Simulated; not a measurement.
# GdB2Co3, PBE: a self-consistent calculation at fixed positions

Program: an electronic-structure code (development build), plane waves with its own PAW datasets. The cell is a known structure type with other elements put in, at an estimated volume. It was generated, and needn't be a real material.

## Input

Lengths are in Å, energies in eV and positions fractional. Keys for the starting density, mixing and convergence are left out.

```yaml
crystal:
  lattice:
    - [5.0322455, 0.0, 0.0]
    - [-2.51612325, 4.35805707, 0.0]
    - [0.0, 0.0, 3.01454853]
  atoms:
    - { symbol: Gd, position: [0.0, 0.0, 0.0] }
    - { symbol: B, position: [0.3333, 0.6667, 0.0] }
    - { symbol: B, position: [0.6666, 0.3333, 0.0] }
    - { symbol: Co, position: [0.5, 0.0, 0.5] }
    - { symbol: Co, position: [0.5, 0.5, 0.5] }
    - { symbol: Co, position: [0.0, 0.5, 0.5] }
kpoints:
  mp_grid: { grid: [4, 4, 6], shift: [0.0, 0.0, 0.5] }
magnetization:
  spin_polarized: false
scf:
  occupations: { method: fermi_dirac }
hamiltonian:
  pseudopotentials: { kind: paw }
  xc: pbe
basis:
  ecutwfc: 420
```

## Result

- Free energy: -25018.2970 eV per cell, -4169.7162 eV per atom (its zero depends on the PAW datasets)
- Energy extrapolated to zero smearing: -25017.8680 eV per cell
- Valence electrons: 75
- k-points at the start of the run: 21
- Spin: not polarised

Electrons near each atom are the smooth valence density's integral over a sphere (radii in Å: Gd 1.40, B 1.15, Co 1.39). The spheres may overlap, only waves up to 11 Å⁻¹ are summed, and the values aren't ionic charges.

| Atom | Electrons |
|---|---|
| Gd 1 | 15.97 |
| B 2 | 2.98 |
| B 3 | 2.98 |
| Co 4 | 17.34 |
| Co 5 | 17.34 |
| Co 6 | 17.34 |

Long-wave Fourier components of the smooth valence density, as its integral over the cell times exp(-iG·r), in electrons:

| h k l | d, Å | Re | Im |
|---|---|---|---|
| 0 1 0 | 4.358 | -3.11 | 0.00 |
| 1 0 0 | 4.358 | -3.11 | 0.00 |
| 1 -1 0 | 4.358 | -3.11 | 0.00 |
| 0 0 1 | 3.014 | -24.6 | 0.00 |
| 1 1 0 | 2.516 | -0.68 | 0.00 |
| 1 -2 0 | 2.516 | -0.68 | 0.00 |
| 2 -1 0 | 2.516 | -0.68 | 0.00 |
| 0 1 1 | 2.479 | 19.0 | 0.00 |
| 0 1 -1 | 2.479 | 19.0 | 0.00 |
| 1 0 1 | 2.479 | 19.0 | 0.00 |
| 1 0 -1 | 2.479 | 19.0 | 0.00 |
| 1 -1 1 | 2.479 | 19.0 | 0.00 |
| 1 -1 -1 | 2.479 | 19.0 | 0.00 |
| 0 2 0 | 2.179 | 37.4 | 0.00 |

This state isn't known to be the ground state.
